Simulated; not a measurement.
# K2F2, RPBE: a self-consistent calculation at fixed positions

Program: an electronic-structure code (development build), plane waves with its own PAW datasets. The cell is strained, with displaced atoms. It was generated, and needn't be a real material.

## Input

Lengths are in Å, energies in eV and positions fractional. Keys for the starting density, mixing and convergence are left out.

```yaml
crystal:
  lattice:
    - [-2.629262, 5.412351, 2.670813]
    - [2.672755, -0.006999, 2.728305]
    - [2.644906, 2.703572, 0.02085]
  atoms:
    - { symbol: K, position: [0.006984, 0.049048, 0.069979] }
    - { symbol: K, position: [0.438555, 0.545948, 0.972874] }
    - { symbol: F, position: [0.206601, 0.812708, 0.518397] }
    - { symbol: F, position: [0.788046, 0.353201, 0.446808] }
kpoints:
  mp_grid: { grid: [3, 6, 6], shift: [0.5, 0.0, 0.0] }
magnetization:
  spin_polarized: false
scf:
  occupations: { method: fermi_dirac, width: 0.0986 }
  lower_state_search: "off"
hamiltonian:
  pseudopotentials: { kind: paw }
  xc: rpbe
basis:
  ecutwfc: 420
```

## Result

- Free energy: -4709.4942 eV per cell, -1177.3736 eV per atom (its zero depends on the PAW datasets)
- Energy extrapolated to zero smearing: -4709.4942 eV per cell
- Valence electrons: 32
- k-points at the start of the run: 56
- Spin: not polarised

Electrons near each atom are the smooth valence density's integral over a sphere (radii in Å: K 1.40, F 0.96). The spheres may overlap, only waves up to 11 Å⁻¹ are summed, and the values aren't ionic charges.

| Atom | Electrons |
|---|---|
| K 1 | 7.98 |
| K 2 | 7.86 |
| F 3 | 6.74 |
| F 4 | 6.70 |

Long-wave Fourier components of the smooth valence density, as its integral over the cell times exp(-iG·r), in electrons:

| h k l | d, Å | Re | Im |
|---|---|---|---|
| 1 0 0 | 6.162 | 4.10 | -3.03 |
| 0 1 0 | 3.274 | -1.30 | 0.62 |
| 1 0 1 | 3.252 | -0.13 | -5.43 |
| 0 1 1 | 3.219 | -2.41 | -2.59 |
| 1 -1 0 | 3.126 | -0.55 | -1.16 |
| 1 1 1 | 3.115 | -1.66 | 2.00 |
| 0 0 1 | 3.082 | -1.15 | -2.53 |
| 2 0 0 | 3.081 | -1.02 | 2.82 |
| 2 0 1 | 2.707 | 16.7 | 2.84 |
| 1 1 0 | 2.703 | 17.4 | -5.89 |
| 1 -1 -1 | 2.648 | 16.3 | 9.12 |
| 2 1 1 | 2.482 | -4.16 | -4.15 |
| 2 -1 0 | 2.469 | -1.08 | -4.61 |
| 1 0 -1 | 2.435 | -4.62 | 1.09 |

This state isn't known to be the ground state.
